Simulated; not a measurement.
# Rh7Y3, r2SCAN: a self-consistent calculation at fixed positions

Program: an electronic-structure code (development build), plane waves with its own PAW datasets. The system is an isolated atom, molecule or cluster in a periodic box.

## Input

Lengths are in Å, energies in eV and positions fractional. Keys for the starting density, mixing and convergence are left out.

```yaml
crystal:
  lattice:
    - [16.102005, 0.0, 0.0]
    - [0.0, 16.102005, 0.0]
    - [0.0, 0.0, 16.102005]
  atoms:
    - { symbol: Rh, position: [0.5, 0.5, 0.5] }
    - { symbol: Rh, position: [0.57959534, 0.454045574, 0.632936802] }
    - { symbol: Rh, position: [0.420436492, 0.454045574, 0.367063198] }
    - { symbol: Rh, position: [0.420436492, 0.454045574, 0.632936802] }
    - { symbol: "Y", position: [0.340857067, 0.591881285, 0.5] }
    - { symbol: "Y", position: [0.500015916, 0.316209862, 0.5] }
    - { symbol: "Y", position: [0.659174765, 0.591881285, 0.5] }
    - { symbol: Rh, position: [0.500015916, 0.591881285, 0.367063198] }
    - { symbol: Rh, position: [0.57959534, 0.454045574, 0.367063198] }
    - { symbol: Rh, position: [0.5, 0.683762571, 0.5] }
kpoints:
  mp_grid: { grid: [1, 1, 1], shift: [0.0, 0.0, 0.0] }
magnetization:
  spin_polarized: false
scf:
  occupations: { method: gaussian, width: 0.1124 }
  lower_state_search: "off"
hamiltonian:
  pseudopotentials: { kind: paw }
  xc: r2scan
basis:
  ecutwfc: 500
```

## Result

- Free energy: -56466.7364 eV per cell, -5646.6736 eV per atom (its zero depends on the PAW datasets)
- Energy extrapolated to zero smearing: -56466.6910 eV per cell
- Valence electrons: 152
- k-points at the start of the run: 1
- Spin: not polarised

Electrons near each atom are the smooth valence density's integral over a sphere (radii in Å: Rh 1.40, Y 1.40). The spheres may overlap, only waves up to 11 Å⁻¹ are summed, and the values aren't ionic charges.

| Atom | Electrons |
|---|---|
| Rh 1 | 16.26 |
| Rh 2 | 15.98 |
| Rh 3 | 16.06 |
| Rh 4 | 15.98 |
| Y 5 | 8.67 |
| Y 6 | 8.64 |
| Y 7 | 8.67 |
| Rh 8 | 16.09 |
| Rh 9 | 16.06 |
| Rh 10 | 16.01 |

Long-wave Fourier components of the smooth valence density, as its integral over the cell times exp(-iG·r), in electrons:

| h k l | d, Å | Re | Im |
|---|---|---|---|
| 0 0 1 | 16.102 | -121 | -12.4 |
| 0 1 0 | 16.102 | -124 | 7.21 |
| 1 0 0 | 16.102 | -131 | 0.01 |
| 0 1 1 | 11.386 | 103 | -0.05 |
| 0 1 -1 | 11.386 | 89.2 | -20.4 |
| 1 0 1 | 11.386 | 104 | 12.2 |
| 1 0 -1 | 11.386 | 104 | -12.2 |
| 1 1 0 | 11.386 | 106 | -4.51 |
| 1 -1 0 | 11.386 | 106 | 4.49 |
| 1 1 1 | 9.296 | -88.1 | -3.10 |
| 1 1 -1 | 9.296 | -74.9 | 16.9 |
| 1 -1 1 | 9.296 | -74.9 | -16.9 |
| 1 -1 -1 | 9.296 | -88.1 | 3.12 |
| 0 0 2 | 8.051 | 52.1 | 15.8 |

This state isn't known to be the ground state.
